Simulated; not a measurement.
# P2Cu2Th, LDA +U with spin-orbit coupling: a self-consistent calculation at fixed positions

Program: an electronic-structure code (development build), plane waves with its own PAW datasets. The cell is strained, with displaced atoms. It was generated, and needn't be a real material.

## Input

Lengths are in Å, energies in eV and positions fractional. Keys for the starting density, mixing and convergence are left out.

```yaml
crystal:
  lattice:
    - [2.102665, 3.51264, -0.055162]
    - [-1.948394, 3.423571, 0.033692]
    - [-0.1427, -0.019908, 6.62194]
  atoms:
    - { symbol: P, position: [0.321274, 0.337693, 0.269493] }
    - { symbol: P, position: [0.652875, 0.678867, 0.735876] }
    - { symbol: Cu, position: [0.309771, 0.341059, 0.638078], spin: 1, spin_axis: [-0.02154, -0.00301, 0.99976] }
    - { symbol: Cu, position: [0.656398, 0.680544, 0.361677], spin: 1, spin_axis: [-0.02154, -0.00301, 0.99976] }
    - { symbol: Th, position: [0.00209, 0.013817, 0.000226] }
kpoints:
  mp_grid: { grid: [5, 5, 3], shift: [0.0, 0.0, 0.5] }
magnetization:
  noncollinear: true
  spin_orbit: true
scf:
  occupations: { method: fermi_dirac }
hamiltonian:
  pseudopotentials: { kind: paw_fr }
  xc: lda
  hubbard:
    projectors: all-electron-ortho-atomic
    sites: [{ species: Cu, l: d, u_eff: 4.39 }]
basis:
  ecutwfc: 420
```

## Result

- Free energy: -27508.8841 eV per cell, -5501.7768 eV per atom (its zero depends on the PAW datasets)
- Energy extrapolated to zero smearing: -27508.8792 eV per cell
- Valence electrons: 60
- k-points at the start of the run: 75
- Spin: spinor wavefunctions, with every site's spin moment under 0.01 μB

Electrons near each atom are the smooth valence density's integral over a sphere (radii in Å: P 1.39, Cu 1.40, Th 1.40). The spheres may overlap, only waves up to 11 Å⁻¹ are summed, and the values aren't ionic charges.

| Atom | Electrons |
|---|---|
| P 1 | 4.73 |
| P 2 | 4.72 |
| Cu 3 | 18.70 |
| Cu 4 | 18.70 |
| Th 5 | 8.56 |

Eigenvalues of the Hubbard occupation matrices (spin and orbital together):

- Cu 3 3d: 0.96 0.96 0.98 0.98 0.98 0.98 0.99 0.99 0.99 0.99
- Cu 4 3d: 0.96 0.96 0.98 0.98 0.98 0.98 0.99 0.99 0.99 0.99

Long-wave Fourier components of the smooth valence density, as its integral over the cell times exp(-iG·r), in electrons:

| h k l | d, Å | Re | Im |
|---|---|---|---|
| 0 0 1 | 6.617 | -14.7 | -0.02 |
| 1 0 0 | 3.563 | -11.7 | -1.82 |
| 1 1 0 | 3.466 | -14.6 | -1.24 |
| 0 1 0 | 3.429 | -12.2 | 0.70 |
| 0 0 2 | 3.309 | -4.74 | 0.13 |
| 1 0 -1 | 3.191 | -3.25 | -0.88 |
| 0 1 1 | 3.088 | 29.7 | -2.08 |
| 1 0 1 | 3.085 | 29.5 | 2.81 |
| 1 1 -1 | 3.076 | 30.1 | 0.55 |
| 1 1 1 | 3.064 | -0.98 | -0.69 |
| 0 1 -1 | 3.002 | -3.40 | 0.28 |
| 1 0 -2 | 2.475 | 28.2 | 2.71 |
| 0 1 2 | 2.423 | -16.9 | 1.05 |
| 1 1 -2 | 2.399 | -15.5 | -0.83 |

This state isn't known to be the ground state.
